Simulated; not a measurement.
# Mn2C2O6, PBE +U: a self-consistent calculation at fixed positions

Program: an electronic-structure code (development build), plane waves with its own PAW datasets. The cell is a slab in vacuum. It was generated, and needn't be a real material.

## Input

Lengths are in Å, energies in eV and positions fractional. Keys for the starting density, mixing and convergence are left out.

```yaml
crystal:
  lattice:
    - [5.973133, 0.0, 0.0]
    - [-1.85979, -8.120848, 0.0]
    - [0.0, 0.0, 9.759011]
  atoms:
    - { symbol: Mn, position: [0.924337, 0.179288, 0.087628], spin: 4.5 }
    - { symbol: Mn, position: [0.351998, 0.929416, 0.196629], spin: 4.5 }
    - { symbol: C, position: [0.735005, 0.808637, 0.025463] }
    - { symbol: C, position: [0.136279, 0.538564, 0.140283] }
    - { symbol: O, position: [0.712489, 0.6676, 0.08793] }
    - { symbol: O, position: [0.674704, 0.935038, 0.082377] }
    - { symbol: O, position: [0.651004, 0.303306, 0.141602] }
    - { symbol: O, position: [0.161328, 0.678542, 0.074296] }
    - { symbol: O, position: [0.182429, 0.426086, 0.082462] }
    - { symbol: O, position: [0.211723, 0.058572, 0.043258] }
kpoints:
  mp_grid: { grid: [3, 3, 1], shift: [0.0, 0.0, 0.0] }
magnetization:
  spin_polarized: true
  magnetic_field: -31.67
scf:
  occupations: { method: fermi_dirac, width: 0.0936 }
hamiltonian:
  pseudopotentials: { kind: paw }
  xc: pbe
  hubbard:
    projectors: all-electron-ortho-atomic
    sites: [{ species: Mn, l: d, u: 4.56, j: 0.58 }]
basis:
  ecutwfc: 420
```

## Result

- Free energy: -11688.6818 eV per cell, -1168.8682 eV per atom (its zero depends on the PAW datasets)
- Energy extrapolated to zero smearing: -11688.5990 eV per cell
- Valence electrons: 74
- k-points at the start of the run: 5
- Spin: collinear
- Total spin moment of the cell: about -10.0 μB

Electrons near each atom are the smooth valence density's integral over a sphere (radii in Å: Mn 1.40, C 1.06, O 0.95). The spheres may overlap, only waves up to 11 Å⁻¹ are summed, and the values aren't ionic charges. The spin moments are the program's own, from other spheres that don't overlap.

| Atom | Electrons | Spin moment, μB |
|---|---|---|
| Mn 1 | 13.72 | -4.23 |
| Mn 2 | 13.61 | -4.20 |
| C 3 | 4.78 | -0.14 |
| C 4 | 5.34 | -0.09 |
| O 5 | 5.72 | -0.11 |
| O 6 | 5.87 | -0.06 |
| O 7 | 5.27 | 0.94 |
| O 8 | 5.77 | -0.10 |
| O 9 | 6.00 | -0.07 |
| O 10 | 5.41 | 0.40 |

Long-wave Fourier components of the smooth valence density, as the integral over the cell of the density times exp(-iG·r), in electrons:

| h k l | d, Å | Re | Im |
|---|---|---|---|
| 0 0 1 | 9.759 | 52.9 | -41.8 |
| 0 1 0 | 8.121 | 14.4 | -0.11 |
| 0 1 1 | 6.242 | 7.66 | -10.9 |
| 0 1 -1 | 6.242 | 7.52 | 7.74 |
| 1 0 0 | 5.822 | 5.01 | -4.06 |
| 1 -1 0 | 5.329 | -11.6 | 9.39 |
| 1 0 1 | 5.000 | 3.47 | 2.25 |
| 1 0 -1 | 5.000 | 13.5 | -0.46 |
| 0 0 2 | 4.880 | 12.9 | -49.6 |
| 1 -1 1 | 4.677 | -0.15 | 24.4 |
| 1 -1 -1 | 4.677 | -4.36 | -2.04 |
| 1 1 0 | 4.299 | -1.47 | -12.0 |
| 0 1 2 | 4.183 | -5.67 | -8.47 |
| 0 1 -2 | 4.183 | 0.84 | 3.53 |

This state isn't known to be the ground state.
